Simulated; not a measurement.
# CdNd, PBE +U with spin-orbit coupling: a self-consistent calculation at fixed positions

Program: an electronic-structure code (development build), plane waves with its own PAW datasets. The cell is a known structure type with other elements put in, at an estimated volume. It was generated, and needn't be a real material.

## Input

Lengths are in Å, energies in eV and positions fractional. Keys for the starting density, mixing and convergence are left out.

```yaml
crystal:
  lattice:
    - [3.843877, 0.0, 0.0]
    - [0.0, 3.843877, 0.0]
    - [0.0, 0.0, 3.843877]
  atoms:
    - { symbol: Cd, position: [0.0, 0.0, 0.0] }
    - { symbol: Nd, position: [0.5, 0.5, 0.5] }
kpoints:
  mp_grid: { grid: [5, 5, 5], shift: [0.5, 0.5, 0.5] }
magnetization:
  noncollinear: true
  spin_orbit: true
scf:
  occupations: { method: fermi_dirac }
hamiltonian:
  pseudopotentials: { kind: paw_fr }
  xc: pbe
  hubbard:
    projectors: all-electron-ortho-atomic
    sites: [{ species: Nd, l: f, u_eff: 6.59 }]
basis:
  ecutwfc: 420
```

## Result

- Free energy: -15592.6381 eV per cell, -7796.3190 eV per atom (its zero depends on the PAW datasets)
- Energy extrapolated to zero smearing: -15592.6095 eV per cell
- Valence electrons: 34
- k-points at the start of the run: 63 (the crystal's symmetry wasn't imposed)
- Spin: spinor wavefunctions, with every site's spin moment under 0.01 μB

Electrons near each atom are the smooth valence density's integral over a sphere (radii in Å: Cd 1.40, Nd 1.40). The spheres may overlap, only waves up to 11 Å⁻¹ are summed, and the values aren't ionic charges.

| Atom | Electrons |
|---|---|
| Cd 1 | 18.81 |
| Nd 2 | 11.64 |

Eigenvalues of the Hubbard occupation matrices (spin and orbital together):

- Nd 2 4f: 0.00 0.00 0.00 0.00 0.00 0.00 0.00 0.00 0.00 0.00 0.92 0.92 0.97 0.97

Long-wave Fourier components of the smooth valence density, as its integral over the cell times exp(-iG·r), in electrons:

| h k l | d, Å | Re | Im |
|---|---|---|---|
| 0 0 1 | 3.844 | 6.94 | 0.00 |
| 0 1 0 | 3.844 | 6.94 | 0.00 |
| 1 0 0 | 3.844 | 6.94 | 0.00 |
| 0 1 1 | 2.718 | 18.4 | 0.00 |
| 0 1 -1 | 2.718 | 18.4 | 0.00 |
| 1 0 1 | 2.718 | 18.4 | 0.00 |
| 1 0 -1 | 2.718 | 18.4 | 0.00 |
| 1 1 0 | 2.718 | 18.4 | 0.00 |
| 1 -1 0 | 2.718 | 18.4 | 0.00 |
| 1 1 1 | 2.219 | 6.05 | 0.00 |
| 1 1 -1 | 2.219 | 6.05 | 0.00 |
| 1 -1 1 | 2.219 | 6.05 | 0.00 |
| 1 -1 -1 | 2.219 | 6.07 | 0.00 |
| 0 0 2 | 1.922 | 11.7 | 0.00 |

A later search on this cell and these settings reached a state 1277 meV per atom lower, so the state above isn't the ground state. An open f shell has many self-consistent states, and a run often ends in a higher one.
